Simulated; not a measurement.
# Nd2S2, PBEsol: a self-consistent calculation at fixed positions

Program: an electronic-structure code (development build), plane waves with its own PAW datasets. The cell is strained, with displaced atoms. It was generated, and needn't be a real material.

## Input

Lengths are in Å, energies in eV and positions fractional. Keys for the starting density, mixing and convergence are left out.

```yaml
crystal:
  lattice:
    - [-2.960292, 0.04107, 2.891481]
    - [2.907134, -0.026428, 2.838322]
    - [-0.067498, 5.774164, 0.014641]
  atoms:
    - { symbol: Nd, position: [0.926888, 0.016847, 0.937873] }
    - { symbol: Nd, position: [0.475092, 0.530669, 0.497791] }
    - { symbol: S, position: [0.974959, 0.028934, 0.495168] }
    - { symbol: S, position: [0.517223, 0.513235, 0.009341] }
kpoints:
  mp_grid: { grid: [4, 5, 3], shift: [0.0, 0.0, 0.5] }
magnetization:
  spin_polarized: false
scf:
  occupations: { method: gaussian, width: 0.0386 }
  lower_state_search: "off"
hamiltonian:
  pseudopotentials: { kind: paw }
  xc: pbesol
basis:
  ecutwfc: 420
```

## Result

- Free energy: -16245.6201 eV per cell, -4061.4050 eV per atom (its zero depends on the PAW datasets)
- Energy extrapolated to zero smearing: -16245.5950 eV per cell
- Valence electrons: 40
- k-points at the start of the run: 31
- Spin: not polarised

Electrons near each atom are the smooth valence density's integral over a sphere (radii in Å: Nd 1.40, S 1.32). The spheres may overlap, only waves up to 11 Å⁻¹ are summed, and the values aren't ionic charges.

| Atom | Electrons |
|---|---|
| Nd 1 | 11.63 |
| Nd 2 | 11.54 |
| S 3 | 5.43 |
| S 4 | 5.42 |

Long-wave Fourier components of the smooth valence density, as its integral over the cell times exp(-iG·r), in electrons:

| h k l | d, Å | Re | Im |
|---|---|---|---|
| 0 0 1 | 5.773 | -0.84 | 3.67 |
| 1 0 0 | 4.136 | -0.86 | 3.71 |
| 0 1 0 | 4.062 | 0.08 | 0.39 |
| 1 0 1 | 3.394 | 6.10 | 6.94 |
| 0 1 -1 | 3.342 | 7.60 | -4.36 |
| 1 0 -1 | 3.331 | 8.51 | 1.34 |
| 0 1 1 | 3.302 | 8.15 | 1.68 |
| 1 -1 0 | 2.933 | 16.3 | 6.36 |
| 0 0 2 | 2.886 | 15.5 | 4.38 |
| 1 1 0 | 2.865 | 16.7 | 1.38 |
| 1 -1 1 | 2.639 | -1.85 | 1.66 |
| 1 -1 -1 | 2.591 | 0.30 | -1.40 |
| 1 1 1 | 2.571 | -1.44 | 3.22 |
| 1 1 -1 | 2.561 | -0.02 | -0.12 |

This state isn't known to be the ground state.
